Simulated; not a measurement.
# Mo8Te6, PBE: a self-consistent calculation at fixed positions

Program: an electronic-structure code (development build), plane waves with its own PAW datasets. The cell is a slab in vacuum. It was generated, and needn't be a real material.

## Input

Lengths are in Å, energies in eV and positions fractional. Keys for the starting density, mixing and convergence are left out.

```yaml
crystal:
  lattice:
    - [7.39707, 0.0, 0.0]
    - [0.080905, 12.110826, 0.0]
    - [0.0, 0.0, 13.778686]
  atoms:
    - { symbol: Mo, position: [0.097077, 0.071378, 0.027922] }
    - { symbol: Mo, position: [0.963437, 0.739319, 0.05969] }
    - { symbol: Mo, position: [0.220921, 0.352184, 0.092251] }
    - { symbol: Mo, position: [0.281911, 0.687057, 0.182205] }
    - { symbol: Mo, position: [0.706149, 0.023211, 0.180562] }
    - { symbol: Mo, position: [0.61576, 0.610374, 0.056962] }
    - { symbol: Mo, position: [0.466191, 0.93701, 0.057716] }
    - { symbol: Mo, position: [0.753466, 0.320381, 0.090349] }
    - { symbol: Te, position: [0.121554, 0.906926, 0.171273] }
    - { symbol: Te, position: [0.453088, 0.160539, 0.110149] }
    - { symbol: Te, position: [0.955351, 0.47844, 0.122336] }
    - { symbol: Te, position: [0.59649, 0.738359, 0.201291] }
    - { symbol: Te, position: [0.97093, 0.233986, 0.220091] }
    - { symbol: Te, position: [0.474844, 0.477107, 0.230419] }
kpoints:
  mp_grid: { grid: [3, 2, 1], shift: [0.5, 0.5, 0.0] }
magnetization:
  spin_polarized: false
scf:
  occupations: { method: fermi_dirac }
  lower_state_search: "off"
hamiltonian:
  pseudopotentials: { kind: paw }
  xc: pbe
basis:
  ecutwfc: 420
```

## Result

- Free energy: -81500.1383 eV per cell, -5821.4384 eV per atom (its zero depends on the PAW datasets)
- Energy extrapolated to zero smearing: -81499.6123 eV per cell
- Valence electrons: 208
- k-points at the start of the run: 3
- Spin: not polarised

Electrons near each atom are the smooth valence density's integral over a sphere (radii in Å: Mo 1.40, Te 1.40). The spheres may overlap, only waves up to 11 Å⁻¹ are summed, and the values aren't ionic charges.

| Atom | Electrons |
|---|---|
| Mo 1 | 12.15 |
| Mo 2 | 12.19 |
| Mo 3 | 12.36 |
| Mo 4 | 12.47 |
| Mo 5 | 12.28 |
| Mo 6 | 12.35 |
| Mo 7 | 12.26 |
| Mo 8 | 12.47 |
| Te 9 | 14.09 |
| Te 10 | 14.13 |
| Te 11 | 14.28 |
| Te 12 | 14.28 |
| Te 13 | 14.06 |
| Te 14 | 13.97 |

Long-wave Fourier components of the smooth valence density, as its integral over the cell times exp(-iG·r), in electrons:

| h k l | d, Å | Re | Im |
|---|---|---|---|
| 0 0 1 | 13.779 | 125 | -136 |
| 0 1 0 | 12.111 | -1.47 | 0.08 |
| 0 1 1 | 9.097 | 5.20 | 4.95 |
| 0 1 -1 | 9.097 | 3.43 | -7.47 |
| 1 0 0 | 7.397 | -3.94 | -0.33 |
| 0 0 2 | 6.889 | -10.2 | -127 |
| 1 0 1 | 6.517 | 3.38 | 5.51 |
| 1 0 -1 | 6.517 | 1.60 | -7.82 |
| 1 1 0 | 6.332 | 4.97 | -23.8 |
| 1 -1 0 | 6.294 | 3.34 | 5.51 |
| 0 2 0 | 6.055 | -3.03 | -2.18 |
| 0 1 2 | 5.988 | 7.00 | -3.03 |
| 0 1 -2 | 5.988 | 10.3 | -5.65 |
| 1 1 1 | 5.753 | -22.9 | -27.0 |

This state isn't known to be the ground state.
